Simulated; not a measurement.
# K2SeHg4Na2, r2SCAN: a self-consistent calculation at fixed positions

Program: an electronic-structure code (development build), plane waves with its own PAW datasets. The cell is a stack of two films. It was generated, and needn't be a real material.

## Input

Lengths are in Å, energies in eV and positions fractional. Keys for the starting density, mixing and convergence are left out.

```yaml
crystal:
  lattice:
    - [5.170515, 0.127383, -0.054743]
    - [2.47494, -4.429235, -0.175231]
    - [-0.119409, 0.372417, 11.517283]
  atoms:
    - { symbol: K, position: [0.983476, 0.374641, 0.30355] }
    - { symbol: K, position: [0.27175, 0.75274, 0.111438] }
    - { symbol: Se, position: [0.600458, 0.019684, 0.185626] }
    - { symbol: Hg, position: [0.623991, 0.118325, 0.635358] }
    - { symbol: Hg, position: [0.593128, 0.028554, 0.889136] }
    - { symbol: Hg, position: [0.073405, 0.381278, 0.66102] }
    - { symbol: Hg, position: [0.021819, 0.404422, 0.887548] }
    - { symbol: Na, position: [0.241808, 0.77126, 0.498639] }
    - { symbol: Na, position: [0.247239, 0.810832, 0.74103] }
kpoints:
  mp_grid: { grid: [4, 4, 2], shift: [0.0, 0.0, 0.5] }
magnetization:
  spin_polarized: false
scf:
  occupations: { method: fermi_dirac }
  lower_state_search: "off"
hamiltonian:
  pseudopotentials: { kind: paw }
  xc: r2scan
basis:
  ecutwfc: 500
```

## Result

- Free energy: -66853.9084 eV per cell, -7428.2120 eV per atom (its zero depends on the PAW datasets)
- Energy extrapolated to zero smearing: -66853.8600 eV per cell
- Valence electrons: 132
- k-points at the start of the run: 16
- Spin: not polarised

Electrons near each atom are the smooth valence density's integral over a sphere (radii in Å: K 1.40, Se 1.40, Hg 1.40, Na 1.40). The spheres may overlap, only waves up to 11 Å⁻¹ are summed, and the values aren't ionic charges.

| Atom | Electrons |
|---|---|
| K 1 | 7.85 |
| K 2 | 7.91 |
| Se 3 | 15.03 |
| Hg 4 | 18.67 |
| Hg 5 | 18.62 |
| Hg 6 | 18.78 |
| Hg 7 | 18.70 |
| Na 8 | 8.21 |
| Na 9 | 8.37 |

Long-wave Fourier components of the smooth valence density, as its integral over the cell times exp(-iG·r), in electrons:

| h k l | d, Å | Re | Im |
|---|---|---|---|
| 0 0 1 | 11.496 | 7.23 | 36.5 |
| 0 0 2 | 5.748 | -18.5 | -12.7 |
| 1 0 0 | 4.575 | 0.77 | -2.03 |
| 0 1 0 | 4.482 | 15.4 | -18.9 |
| 1 1 0 | 4.381 | -34.6 | 15.1 |
| 0 1 -1 | 4.272 | -9.90 | 6.54 |
| 1 0 1 | 4.270 | -1.07 | 17.0 |
| 1 0 -1 | 4.232 | -10.3 | -2.58 |
| 1 1 -1 | 4.167 | -11.4 | 14.1 |
| 0 1 1 | 4.085 | 21.4 | -2.90 |
| 1 1 1 | 4.025 | -20.4 | -13.4 |
| 0 0 3 | 3.832 | -3.90 | 30.6 |
| 0 1 -2 | 3.653 | -3.15 | 20.1 |
| 1 0 2 | 3.603 | -4.92 | 8.37 |

This state isn't known to be the ground state.
